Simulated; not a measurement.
# Sb2Cd2Br2S4, a composed functional: a self-consistent calculation at fixed positions

Program: an electronic-structure code (development build), plane waves with its own PAW datasets. The cell matches entry 4001492 of the Crystallography Open Database, at 1.028 times its volume per atom.

## Input

Lengths are in Å, energies in eV and positions fractional. Keys for the starting density, mixing and convergence are left out.

```yaml
crystal:
  lattice:
    - [0.0, 3.96789, 0.0]
    - [6.529708, -1.983945, 0.0]
    - [0.188906, 0.0, -9.749836]
  atoms:
    - { symbol: Sb, position: [0.28673, 0.57346, 0.31185] }
    - { symbol: Sb, position: [0.71327, 0.42654, 0.68815] }
    - { symbol: Cd, position: [0.0, 0.0, 0.0] }
    - { symbol: Cd, position: [0.0, 0.0, 0.5] }
    - { symbol: Br, position: [0.36487, 0.72974, 0.92411] }
    - { symbol: Br, position: [0.63513, 0.27026, 0.07589] }
    - { symbol: S, position: [0.35424, 0.70848, 0.54971] }
    - { symbol: S, position: [0.64576, 0.29152, 0.45029] }
    - { symbol: S, position: [0.91539, 0.83078, 0.25877] }
    - { symbol: S, position: [0.08461, 0.16922, 0.74123] }
kpoints:
  mp_grid: { grid: [3, 2, 1], shift: [0, 0, 0] }
magnetization:
  spin_polarized: false
scf:
  occupations: { method: fermi_dirac }
hamiltonian:
  pseudopotentials: { kind: paw }
  xc:
    exchange: pbe
    correlation: pbe
    exx: { coeff: 0.343, omega: 0.283 }
basis:
  ecutwfc: 420
```

## Result

The hybrid ran on the mesh above. Its free energy and density were then corrected to a 5×3×2 mesh, by adding the change that a PBE run showed between the two meshes.

- Free energy: -38687.5475 eV per cell, -3868.7547 eV per atom (its zero depends on the PAW datasets)
- Valence electrons: 108
- k-points at the start of the run: 4
- Spin: not polarised

Electrons near each atom are the smooth valence density's integral over a sphere (radii in Å: Sb 1.40, Cd 1.40, Br 1.40, S 1.32). The spheres may overlap, only waves up to 11 Å⁻¹ are summed, and the values aren't ionic charges.

| Atom | Electrons |
|---|---|
| Sb 1 | 12.83 |
| Sb 2 | 12.83 |
| Cd 3 | 18.55 |
| Cd 4 | 18.60 |
| Br 5 | 6.10 |
| Br 6 | 6.10 |
| S 7 | 5.32 |
| S 8 | 5.32 |
| S 9 | 5.31 |
| S 10 | 5.31 |

Long-wave Fourier components of the smooth valence density, as its integral over the cell times exp(-iG·r), in electrons:

| h k l | d, Å | Re | Im |
|---|---|---|---|
| 0 0 1 | 9.750 | -10.3 | 0.00 |
| 0 1 0 | 6.529 | 13.7 | 0.00 |
| 0 1 1 | 5.474 | 19.6 | 0.00 |
| 0 1 -1 | 5.377 | -1.39 | 0.00 |
| 0 0 2 | 4.875 | 21.2 | 0.00 |
| 0 1 2 | 3.943 | 28.8 | 0.00 |
| 0 1 -2 | 3.870 | 48.3 | 0.00 |
| 1 0 0 | 3.796 | 22.3 | 0.00 |
| 1 -1 0 | 3.796 | 22.3 | 0.00 |
| 1 0 1 | 3.545 | -9.40 | 0.00 |
| 1 -1 -1 | 3.545 | -9.40 | 0.00 |
| 1 0 -1 | 3.531 | 11.0 | 0.00 |
| 1 -1 1 | 3.531 | 11.0 | 0.00 |
| 0 2 0 | 3.264 | 24.8 | 0.00 |

This state isn't known to be the ground state.
